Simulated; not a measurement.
# O3Se2Co2La2, PBE: a self-consistent calculation at fixed positions

Program: an electronic-structure code (development build), plane waves with its own PAW datasets. The cell is disordered. It was generated, and needn't be a real material.

## Input

Lengths are in Å, energies in eV and positions fractional. Keys for the starting density, mixing and convergence are left out.

```yaml
crystal:
  lattice:
    - [5.489667, 0.989788, -1.078665]
    - [0.677146, 5.813202, -0.444827]
    - [3.465354, 0.968675, 4.688683]
  atoms:
    - { symbol: O, position: [0.107377, 0.016212, 0.998905] }
    - { symbol: O, position: [0.425565, 0.830148, 0.623278] }
    - { symbol: O, position: [0.135743, 0.294965, 0.152661] }
    - { symbol: Se, position: [0.063854, 0.361139, 0.806936] }
    - { symbol: Se, position: [0.602545, 0.28616, 0.005917] }
    - { symbol: Co, position: [0.945365, 0.585574, 0.450539] }
    - { symbol: Co, position: [0.22964, 0.629268, 0.965025] }
    - { symbol: La, position: [0.672864, 0.187314, 0.493089] }
    - { symbol: La, position: [0.613606, 0.762162, 0.12849] }
kpoints:
  mp_grid: { grid: [4, 3, 4], shift: [0.0, 0.5, 0.5] }
magnetization:
  spin_polarized: false
scf:
  occupations: { method: fermi_dirac }
  lower_state_search: "off"
hamiltonian:
  pseudopotentials: { kind: paw }
  xc: pbe
basis:
  ecutwfc: 420
```

## Result

- Free energy: -35389.5771 eV per cell, -3932.1752 eV per atom (its zero depends on the PAW datasets)
- Energy extrapolated to zero smearing: -35389.4116 eV per cell
- Valence electrons: 106
- k-points at the start of the run: 24
- Spin: not polarised

Electrons near each atom are the smooth valence density's integral over a sphere (radii in Å: O 0.95, Se 1.40, Co 1.39, La 1.40). The spheres may overlap, only waves up to 11 Å⁻¹ are summed, and the values aren't ionic charges.

| Atom | Electrons |
|---|---|
| O 1 | 5.44 |
| O 2 | 5.44 |
| O 3 | 5.47 |
| Se 4 | 15.16 |
| Se 5 | 15.17 |
| Co 6 | 16.26 |
| Co 7 | 16.54 |
| La 8 | 8.16 |
| La 9 | 8.21 |

Long-wave Fourier components of the smooth valence density, as its integral over the cell times exp(-iG·r), in electrons:

| h k l | d, Å | Re | Im |
|---|---|---|---|
| 0 1 0 | 5.597 | -25.8 | -5.72 |
| 0 0 1 | 5.289 | 21.4 | 4.75 |
| 1 0 0 | 4.925 | 11.9 | -5.86 |
| 1 0 1 | 4.723 | 3.30 | -14.0 |
| 1 1 0 | 4.270 | -8.31 | 5.79 |
| 1 1 1 | 4.245 | 25.6 | 7.50 |
| 0 1 1 | 3.930 | 2.37 | -13.0 |
| 0 1 -1 | 3.763 | -7.98 | -6.36 |
| 1 -1 0 | 3.306 | -26.4 | 5.19 |
| 1 -1 1 | 3.194 | -5.03 | 1.96 |
| 1 0 -1 | 3.027 | -16.3 | -19.5 |
| 1 0 2 | 2.888 | -1.25 | 21.8 |
| 1 1 -1 | 2.821 | 17.5 | 5.64 |
| 1 1 2 | 2.799 | 8.35 | 17.0 |

This state isn't known to be the ground state.
